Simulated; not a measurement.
# AuGd2, a composed functional: a self-consistent calculation at fixed positions

Program: an electronic-structure code (development build), plane waves with its own PAW datasets. The cell is a crystal's, with a point defect. It was generated, and needn't be a real material.

## Input

Lengths are in Å, energies in eV and positions fractional. Keys for the starting density, mixing and convergence are left out.

```yaml
crystal:
  lattice:
    - [7.255349, -0.001274, 0.006037]
    - [-0.000637, 3.618886, 0.001436]
    - [0.003018, 0.001436, 3.618875]
  atoms:
    - { symbol: Au, position: [0.998288, 0.017157, 0.04741] }
    - { symbol: Gd, position: [0.226106, 0.478054, 0.525667] }
    - { symbol: Gd, position: [0.74072, 0.493913, 0.51604] }
kpoints:
  mp_grid: { grid: [3, 5, 5], shift: [0.5, 0.0, 0.0] }
magnetization:
  spin_polarized: false
scf:
  occupations: { method: fermi_dirac, width: 0.0749 }
  lower_state_search: "off"
hamiltonian:
  pseudopotentials: { kind: paw }
  xc:
    exchange: { pbe: { weight: 1.0, kappa: 0.854, mu: 0.1101 } }
    correlation: pbesol
basis:
  ecutwfc: 420
```

## Result

- Free energy: -31394.5063 eV per cell, -10464.8354 eV per atom (its zero depends on the PAW datasets)
- Energy extrapolated to zero smearing: -31393.8806 eV per cell
- Valence electrons: 55
- k-points at the start of the run: 38
- Spin: not polarised

Electrons near each atom are the smooth valence density's integral over a sphere (radii in Å: Au 1.40, Gd 1.40). The spheres may overlap, only waves up to 11 Å⁻¹ are summed, and the values aren't ionic charges.

| Atom | Electrons |
|---|---|
| Au 1 | 17.90 |
| Gd 2 | 15.85 |
| Gd 3 | 15.82 |

Long-wave Fourier components of the smooth valence density, as the integral over the cell of the density times exp(-iG·r), in electrons:

| h k l | d, Å | Re | Im |
|---|---|---|---|
| 1 0 0 | 7.255 | 18.9 | 0.33 |
| 2 0 0 | 3.628 | -10.0 | -4.70 |
| 0 1 0 | 3.619 | -10.5 | -3.59 |
| 0 0 1 | 3.619 | -10.9 | -0.84 |
| 1 0 1 | 3.240 | 11.5 | -3.54 |
| 1 -1 0 | 3.239 | 12.4 | 1.49 |
| 1 1 0 | 3.238 | 10.2 | -1.66 |
| 1 0 -1 | 3.236 | 10.1 | 3.38 |
| 2 0 1 | 2.564 | 27.7 | -1.30 |
| 2 -1 0 | 2.562 | 28.0 | 3.47 |
| 2 1 0 | 2.562 | 27.2 | 4.42 |
| 0 1 1 | 2.560 | 27.4 | -4.71 |
| 2 0 -1 | 2.560 | 26.5 | 9.15 |
| 0 1 -1 | 2.558 | 27.5 | 5.83 |

This state isn't known to be the ground state. Spin polarisation was switched off, and a magnetic state may lie much lower.
